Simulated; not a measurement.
# PW, a composed functional: a self-consistent calculation at fixed positions

Program: an electronic-structure code (development build), plane waves with its own PAW datasets. The cell is a known structure type with other elements put in, at an estimated volume. It was generated, and needn't be a real material.

## Input

Lengths are in Å, energies in eV and positions fractional. Keys for the starting density, mixing and convergence are left out.

```yaml
crystal:
  lattice:
    - [3.187202, 0.0, 0.0]
    - [0.0, 3.187202, 0.0]
    - [0.0, 0.0, 3.187202]
  atoms:
    - { symbol: P, position: [0.0, 0.0, 0.0] }
    - { symbol: W, position: [0.5, 0.5, 0.5] }
kpoints:
  mp_grid: { grid: [6, 6, 6], shift: [0.0, 0.0, 0.0] }
magnetization:
  spin_polarized: false
scf:
  occupations: { method: fermi_dirac, width: 0.0128 }
  lower_state_search: "off"
hamiltonian:
  pseudopotentials: { kind: paw }
  xc: { exchange: { rpw86: 0.73, rpbe: 0.27 }, correlation: pbe }
basis:
  ecutwfc: 420
```

## Result

- Free energy: -11207.4106 eV per cell, -5603.7053 eV per atom (its zero depends on the PAW datasets)
- Energy extrapolated to zero smearing: -11207.4096 eV per cell
- Valence electrons: 19
- k-points at the start of the run: 20
- Spin: not polarised

Electrons near each atom are the smooth valence density's integral over a sphere (radii in Å: P 1.39, W 1.40). The spheres may overlap, only waves up to 11 Å⁻¹ are summed, and the values aren't ionic charges.

| Atom | Electrons |
|---|---|
| P 1 | 4.68 |
| W 2 | 12.21 |

Long-wave Fourier components of the smooth valence density, as its integral over the cell times exp(-iG·r), in electrons:

| h k l | d, Å | Re | Im |
|---|---|---|---|
| 0 0 1 | 3.187 | -5.78 | 0.00 |
| 0 1 0 | 3.187 | -5.78 | 0.00 |
| 1 0 0 | 3.187 | -5.78 | 0.00 |
| 0 1 1 | 2.254 | 5.50 | 0.00 |
| 0 1 -1 | 2.254 | 5.50 | 0.00 |
| 1 0 1 | 2.254 | 5.50 | 0.00 |
| 1 0 -1 | 2.254 | 5.50 | 0.00 |
| 1 1 0 | 2.254 | 5.50 | 0.00 |
| 1 -1 0 | 2.254 | 5.50 | 0.00 |
| 1 1 1 | 1.840 | -3.14 | 0.00 |
| 1 1 -1 | 1.840 | -3.14 | 0.00 |
| 1 -1 1 | 1.840 | -3.14 | 0.00 |
| 1 -1 -1 | 1.840 | -3.14 | 0.00 |
| 0 0 2 | 1.594 | 2.10 | 0.00 |

This state isn't known to be the ground state.
